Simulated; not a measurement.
# Al4C3Ge2Lu2Au2, a composed functional: a self-consistent calculation at fixed positions

Program: an electronic-structure code (development build), plane waves with its own PAW datasets. The cell is a stack of two films. It was generated, and needn't be a real material.

## Input

Lengths are in Å, energies in eV and positions fractional. Keys for the starting density, mixing and convergence are left out.

```yaml
crystal:
  lattice:
    - [8.149647, 0.026902, 0.08799]
    - [-0.877843, -3.823469, 0.004585]
    - [0.071926, -0.025699, 6.992131]
  atoms:
    - { symbol: Al, position: [0.287288, 0.058664, 0.239705] }
    - { symbol: Al, position: [0.032222, 0.409047, 0.14401] }
    - { symbol: C, position: [0.008929, 0.881981, 0.265975] }
    - { symbol: C, position: [0.285039, 0.51707, 0.116449] }
    - { symbol: Al, position: [0.783502, 0.76832, 0.292009] }
    - { symbol: Al, position: [0.501379, 0.610811, 0.074494] }
    - { symbol: C, position: [0.66246, 0.214538, 0.191944] }
    - { symbol: Ge, position: [0.543283, 0.793373, 0.818133] }
    - { symbol: Ge, position: [0.066119, 0.047406, 0.917925] }
    - { symbol: Lu, position: [0.850997, 0.438976, 0.85316] }
    - { symbol: Lu, position: [0.228382, 0.615293, 0.567317] }
    - { symbol: Au, position: [0.988753, 0.006378, 0.512072] }
    - { symbol: Au, position: [0.525885, 0.27666, 0.605346] }
kpoints:
  mp_grid: { grid: [3, 5, 3], shift: [0.0, 0.0, 0.5] }
magnetization:
  spin_polarized: false
scf:
  occupations: { method: fermi_dirac, width: 0.0424 }
  lower_state_search: "off"
hamiltonian:
  pseudopotentials: { kind: paw }
  xc: { exchange: { b88: 0.36, pbe: 0.64 }, correlation: pbe }
basis:
  ecutwfc: 420
```

## Result

- Free energy: -67312.2932 eV per cell, -5177.8687 eV per atom (its zero depends on the PAW datasets)
- Energy extrapolated to zero smearing: -67312.2768 eV per cell
- Valence electrons: 140
- k-points at the start of the run: 23
- Spin: not polarised

Electrons near each atom are the smooth valence density's integral over a sphere (radii in Å: Al 1.40, C 1.06, Ge 1.40, Lu 1.40, Au 1.40). The spheres may overlap, only waves up to 11 Å⁻¹ are summed, and the values aren't ionic charges.

| Atom | Electrons |
|---|---|
| Al 1 | 2.38 |
| Al 2 | 2.91 |
| C 3 | 4.31 |
| C 4 | 3.94 |
| Al 5 | 2.73 |
| Al 6 | 3.29 |
| C 7 | 3.39 |
| Ge 8 | 13.43 |
| Ge 9 | 13.24 |
| Lu 10 | 23.06 |
| Lu 11 | 22.87 |
| Au 12 | 18.46 |
| Au 13 | 17.90 |

Long-wave Fourier components of the smooth valence density, as its integral over the cell times exp(-iG·r), in electrons:

| h k l | d, Å | Re | Im |
|---|---|---|---|
| 1 0 0 | 7.936 | 17.4 | -3.11 |
| 0 0 1 | 6.991 | -14.6 | 41.1 |
| 1 0 1 | 5.304 | -3.03 | 17.7 |
| 1 0 -1 | 5.189 | 11.8 | 25.6 |
| 2 0 0 | 3.968 | 18.9 | -4.07 |
| 0 1 0 | 3.821 | -8.27 | -1.22 |
| 1 -1 0 | 3.796 | -5.59 | 0.00 |
| 0 0 2 | 3.495 | 16.5 | 1.01 |
| 2 0 1 | 3.484 | -3.23 | 16.8 |
| 2 0 -1 | 3.418 | 1.27 | -1.61 |
| 0 1 1 | 3.363 | -1.44 | -16.8 |
| 0 1 -1 | 3.342 | -2.81 | 8.71 |
| 1 -1 1 | 3.340 | -0.83 | -14.2 |
| 1 -1 -1 | 3.331 | -2.07 | 10.4 |

This state isn't known to be the ground state.
